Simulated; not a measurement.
# ScKCs2F6, PBE: a self-consistent calculation at fixed positions

Program: an electronic-structure code (development build), plane waves with its own PAW datasets. The cell is a known structure type with other elements put in, at an estimated volume. It was generated, and needn't be a real material.

## Input

Lengths are in Å, energies in eV and positions fractional. Keys for the starting density, mixing and convergence are left out.

```yaml
crystal:
  lattice:
    - [0.0, 4.521034, 4.521034]
    - [4.521034, 0.0, 4.521034]
    - [4.521034, 4.521034, 0.0]
  atoms:
    - { symbol: Sc, position: [0.0, 0.0, 0.0] }
    - { symbol: K, position: [0.5, 0.5, 0.5] }
    - { symbol: Cs, position: [0.25, 0.25, 0.25] }
    - { symbol: Cs, position: [0.75, 0.75, 0.75] }
    - { symbol: F, position: [0.773, 0.227, 0.227] }
    - { symbol: F, position: [0.227, 0.773, 0.227] }
    - { symbol: F, position: [0.227, 0.773, 0.773] }
    - { symbol: F, position: [0.773, 0.227, 0.773] }
    - { symbol: F, position: [0.227, 0.227, 0.773] }
    - { symbol: F, position: [0.773, 0.773, 0.227] }
kpoints:
  mp_grid: { grid: [4, 4, 4], shift: [0.0, 0.0, 0.0] }
magnetization:
  spin_polarized: false
scf:
  occupations: { method: methfessel_paxton, width: 0.0247 }
  lower_state_search: "off"
hamiltonian:
  pseudopotentials: { kind: paw }
  xc: pbe
basis:
  ecutwfc: 420
```

## Result

- Free energy: -19881.6300 eV per cell, -1988.1630 eV per atom (its zero depends on the PAW datasets)
- Energy extrapolated to zero smearing: -19881.6300 eV per cell
- Valence electrons: 80
- k-points at the start of the run: 8
- Spin: not polarised

Electrons near each atom are the smooth valence density's integral over a sphere (radii in Å: Sc 1.40, K 1.40, Cs 1.40, F 0.96). The spheres may overlap, only waves up to 11 Å⁻¹ are summed, and the values aren't ionic charges.

| Atom | Electrons |
|---|---|
| Sc 1 | 10.02 |
| K 2 | 7.96 |
| Cs 3 | 6.70 |
| Cs 4 | 6.70 |
| F 5 | 6.71 |
| F 6 | 6.71 |
| F 7 | 6.71 |
| F 8 | 6.71 |
| F 9 | 6.71 |
| F 10 | 6.71 |

Long-wave Fourier components of the smooth valence density, as its integral over the cell times exp(-iG·r), in electrons:

| h k l | d, Å | Re | Im |
|---|---|---|---|
| 0 0 1 | 5.220 | 7.15 | 0.00 |
| 0 1 0 | 5.220 | 7.15 | 0.00 |
| 1 0 0 | 5.220 | 7.15 | 0.00 |
| 1 1 1 | 5.220 | 7.15 | 0.00 |
| 0 1 1 | 4.521 | 17.5 | 0.00 |
| 1 0 1 | 4.521 | 17.5 | 0.00 |
| 1 1 0 | 4.521 | 17.5 | 0.00 |
| 0 1 -1 | 3.197 | 8.22 | 0.00 |
| 1 0 -1 | 3.197 | 8.22 | 0.00 |
| 1 1 2 | 3.197 | 8.22 | 0.00 |
| 1 -1 0 | 3.197 | 8.22 | 0.00 |
| 1 2 1 | 3.197 | 8.22 | 0.00 |
| 2 1 1 | 3.197 | 8.22 | 0.00 |
| 0 1 2 | 2.726 | -0.26 | 0.00 |

This state isn't known to be the ground state.
